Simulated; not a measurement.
# Si2Cu2Te2, ωPBEh: a self-consistent calculation at fixed positions

Program: an electronic-structure code (development build), plane waves with its own PAW datasets. The cell is a known structure type with other elements put in, at an estimated volume. It was generated, and needn't be a real material.

## Input

Lengths are in Å, energies in eV and positions fractional. Keys for the starting density, mixing and convergence are left out.

```yaml
crystal:
  lattice:
    - [3.59828034, 0.0, 0.0]
    - [0.0, 3.59828034, 0.0]
    - [0.0, 0.0, 9.25787275]
  atoms:
    - { symbol: Si, position: [0.0, 0.0, 0.0] }
    - { symbol: Si, position: [0.5, 0.5, 0.0] }
    - { symbol: Cu, position: [0.0, 0.5, 0.225], spin: 1.0 }
    - { symbol: Cu, position: [0.5, 0.0, 0.775], spin: -1.0 }
    - { symbol: Te, position: [0.0, 0.5, 0.636] }
    - { symbol: Te, position: [0.5, 0.0, 0.364] }
kpoints:
  mp_grid: { grid: [3, 3, 1], shift: [0, 0, 0] }
magnetization:
  spin_polarized: true
scf:
  occupations: { method: methfessel_paxton, width: 0.1569 }
hamiltonian:
  pseudopotentials: { kind: paw }
  xc: wpbeh
basis:
  ecutwfc: 420
```

## Result

The hybrid ran on the mesh above. Its free energy and density were then corrected to a 5×5×2 mesh, by adding the change that a PBE run showed between the two meshes.

- Free energy: -28482.1692 eV per cell, -4747.0282 eV per atom (its zero depends on the PAW datasets)
- Valence electrons: 78
- Spin: collinear
- Total spin moment of the cell: about -0.1 μB

Electrons near each atom are the smooth valence density's integral over a sphere (radii in Å: Si 1.40, Cu 1.40, Te 1.40). The spheres may overlap, only waves up to 11 Å⁻¹ are summed, and the values aren't ionic charges. The spin moments are the program's own, from other spheres that don't overlap.

| Atom | Electrons | Spin moment, μB |
|---|---|---|
| Si 1 | 3.22 | -0.02 |
| Si 2 | 3.22 | -0.02 |
| Cu 3 | 18.41 | -0.05 |
| Cu 4 | 18.41 | -0.05 |
| Te 5 | 13.90 | -0.29 |
| Te 6 | 13.90 | -0.29 |

Long-wave Fourier components of the smooth valence density, as its integral over the cell times exp(-iG·r), in electrons:

| h k l | d, Å | Re | Im |
|---|---|---|---|
| 0 0 1 | 9.258 | -6.89 | 0.00 |
| 0 0 2 | 4.629 | -30.7 | 0.00 |
| 0 1 1 | 3.354 | 0.00 | 14.7 |
| 0 1 -1 | 3.354 | 0.00 | -14.7 |
| 1 0 1 | 3.354 | 0.00 | -14.8 |
| 1 0 -1 | 3.354 | 0.00 | 14.8 |
| 0 0 3 | 3.086 | 4.84 | 0.00 |
| 0 1 2 | 2.841 | 0.00 | 26.4 |
| 0 1 -2 | 2.841 | 0.00 | -26.4 |
| 1 0 2 | 2.841 | 0.00 | -26.4 |
| 1 0 -2 | 2.841 | 0.00 | 26.4 |
| 1 1 0 | 2.544 | -41.8 | 0.00 |
| 1 -1 0 | 2.544 | -41.8 | 0.00 |
| 1 1 1 | 2.453 | 6.74 | 0.00 |

This state isn't known to be the ground state.
